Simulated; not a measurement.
# F3Ta, r2SCAN: a self-consistent calculation at fixed positions

Program: an electronic-structure code (development build), plane waves with its own PAW datasets. The cell is a crystal's, with a point defect. It was generated, and needn't be a real material.

## Input

Lengths are in Å, energies in eV and positions fractional. Keys for the starting density, mixing and convergence are left out.

```yaml
crystal:
  lattice:
    - [3.991853, -0.001251, -0.001819]
    - [-0.001251, 3.993493, -0.001972]
    - [-0.001819, -0.001972, 3.994916]
  atoms:
    - { symbol: F, position: [0.995111, 0.049113, 0.021897] }
    - { symbol: Ta, position: [0.505312, 0.02626, 0.003249] }
    - { symbol: F, position: [0.019641, 0.433446, 0.987681] }
    - { symbol: F, position: [0.036029, 0.004876, 0.490527] }
kpoints:
  mp_grid: { grid: [5, 5, 5], shift: [0.0, 0.0, 0.0] }
magnetization:
  spin_polarized: false
scf:
  occupations: { method: fermi_dirac, width: 0.0873 }
  lower_state_search: "off"
hamiltonian:
  pseudopotentials: { kind: paw }
  xc: r2scan
basis:
  ecutwfc: 500
```

## Result

- Free energy: -12364.0167 eV per cell, -3091.0042 eV per atom (its zero depends on the PAW datasets)
- Energy extrapolated to zero smearing: -12363.9569 eV per cell
- Valence electrons: 34
- k-points at the start of the run: 63
- Spin: not polarised

Electrons near each atom are the smooth valence density's integral over a sphere (radii in Å: F 0.96, Ta 1.40). The spheres may overlap, only waves up to 11 Å⁻¹ are summed, and the values aren't ionic charges.

| Atom | Electrons |
|---|---|
| F 1 | 6.95 |
| Ta 2 | 10.73 |
| F 3 | 6.74 |
| F 4 | 6.67 |

Long-wave Fourier components of the smooth valence density, as its integral over the cell times exp(-iG·r), in electrons:

| h k l | d, Å | Re | Im |
|---|---|---|---|
| 0 0 1 | 3.995 | 14.0 | -0.87 |
| 0 1 0 | 3.994 | 14.3 | -5.76 |
| 1 0 0 | 3.992 | 9.92 | -1.71 |
| 0 1 -1 | 2.826 | 0.80 | -2.98 |
| 1 0 -1 | 2.825 | -0.86 | 1.42 |
| 1 -1 0 | 2.824 | -0.35 | 2.59 |
| 0 1 1 | 2.823 | 0.63 | -5.95 |
| 1 0 1 | 2.822 | -0.82 | 0.47 |
| 1 1 0 | 2.822 | -0.78 | -3.04 |
| 1 1 -1 | 2.307 | -8.81 | 0.71 |
| 1 -1 1 | 2.306 | -8.70 | 3.06 |
| 1 -1 -1 | 2.306 | -8.59 | 5.17 |
| 1 1 1 | 2.304 | -8.99 | -1.48 |
| 0 0 2 | 1.998 | 15.2 | -0.15 |

This state isn't known to be the ground state.
